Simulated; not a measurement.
# Dy2Rb2Se6Zn2, a composed functional +U: a self-consistent calculation at fixed positions

Program: an electronic-structure code (development build), plane waves with its own PAW datasets. The cell is a known structure type with other elements put in, then strained and with its atoms displaced. It was generated, and needn't be a real material.

## Input

Lengths are in Å, energies in eV and positions fractional. Keys for the starting density, mixing and convergence are left out.

```yaml
crystal:
  lattice:
    - [4.131898, 0.014052, 0.066883]
    - [2.039115, -8.123931, 0.094239]
    - [-0.176759, 0.084138, -11.089212]
  atoms:
    - { symbol: Dy, position: [0.965082, 0.991152, 0.011817] }
    - { symbol: Dy, position: [0.065976, 0.986208, 0.499932] }
    - { symbol: Rb, position: [0.782575, 0.52418, 0.754835] }
    - { symbol: Rb, position: [0.301343, 0.444754, 0.262444] }
    - { symbol: Se, position: [0.355921, 0.234614, 0.955749] }
    - { symbol: Se, position: [0.632866, 0.749287, 0.453354] }
    - { symbol: Se, position: [0.542769, 0.762508, 0.048953] }
    - { symbol: Se, position: [0.385316, 0.21238, 0.555366] }
    - { symbol: Se, position: [0.050133, 0.908254, 0.742779] }
    - { symbol: Se, position: [0.978087, 0.132497, 0.250209] }
    - { symbol: Zn, position: [0.432353, 0.08646, 0.7654] }
    - { symbol: Zn, position: [0.558122, 0.915333, 0.260135] }
kpoints:
  mp_grid: { grid: [5, 3, 2], shift: [0.0, 0.0, 0.5] }
magnetization:
  spin_polarized: false
scf:
  occupations: { method: fermi_dirac, width: 0.0447 }
hamiltonian:
  pseudopotentials: { kind: paw }
  xc: { exchange: r2scan, correlation: pbe }
  hubbard:
    projectors: all-electron-ortho-atomic
    sites: [{ species: Zn, l: d, u_eff: 3.59 }]
basis:
  ecutwfc: 500
```

## Result

- Free energy: -67313.1072 eV per cell, -5609.4256 eV per atom (its zero depends on the PAW datasets)
- Energy extrapolated to zero smearing: -67313.0028 eV per cell
- Valence electrons: 178
- k-points at the start of the run: 15
- Spin: not polarised

Electrons near each atom are the smooth valence density's integral over a sphere (radii in Å: Dy 1.40, Rb 1.40, Se 1.40, Zn 1.40). The spheres may overlap, only waves up to 11 Å⁻¹ are summed, and the values aren't ionic charges.

| Atom | Electrons |
|---|---|
| Dy 1 | 17.70 |
| Dy 2 | 17.78 |
| Rb 3 | 7.44 |
| Rb 4 | 7.47 |
| Se 5 | 15.11 |
| Se 6 | 15.10 |
| Se 7 | 15.10 |
| Se 8 | 15.16 |
| Se 9 | 15.18 |
| Se 10 | 15.10 |
| Zn 11 | 11.27 |
| Zn 12 | 11.03 |

Eigenvalues of the Hubbard occupation matrices (for one spin):

- Zn 11 3d: 1.00 1.00 1.00 1.00 1.00
- Zn 12 3d: 1.00 1.00 1.00 1.00 1.00

Long-wave Fourier components of the smooth valence density, as its integral over the cell times exp(-iG·r), in electrons:

| h k l | d, Å | Re | Im |
|---|---|---|---|
| 0 0 1 | 11.084 | -0.53 | -1.07 |
| 0 1 0 | 8.130 | 69.9 | -1.53 |
| 0 1 -1 | 6.604 | -7.06 | -4.25 |
| 0 1 1 | 6.508 | 5.68 | -0.34 |
| 0 0 2 | 5.542 | 17.5 | -0.86 |
| 0 1 -2 | 4.612 | 9.65 | 10.6 |
| 0 1 2 | 4.547 | 10.4 | 2.89 |
| 0 2 0 | 4.065 | 2.57 | -1.44 |
| 1 0 0 | 4.010 | -3.83 | -11.0 |
| 1 1 0 | 3.996 | -5.54 | -12.2 |
| 0 2 -1 | 3.835 | -2.11 | -4.17 |
| 1 0 -1 | 3.804 | -13.8 | -0.51 |
| 1 1 -1 | 3.802 | 17.1 | 7.43 |
| 0 2 1 | 3.798 | -0.51 | 8.09 |

This state isn't known to be the ground state.
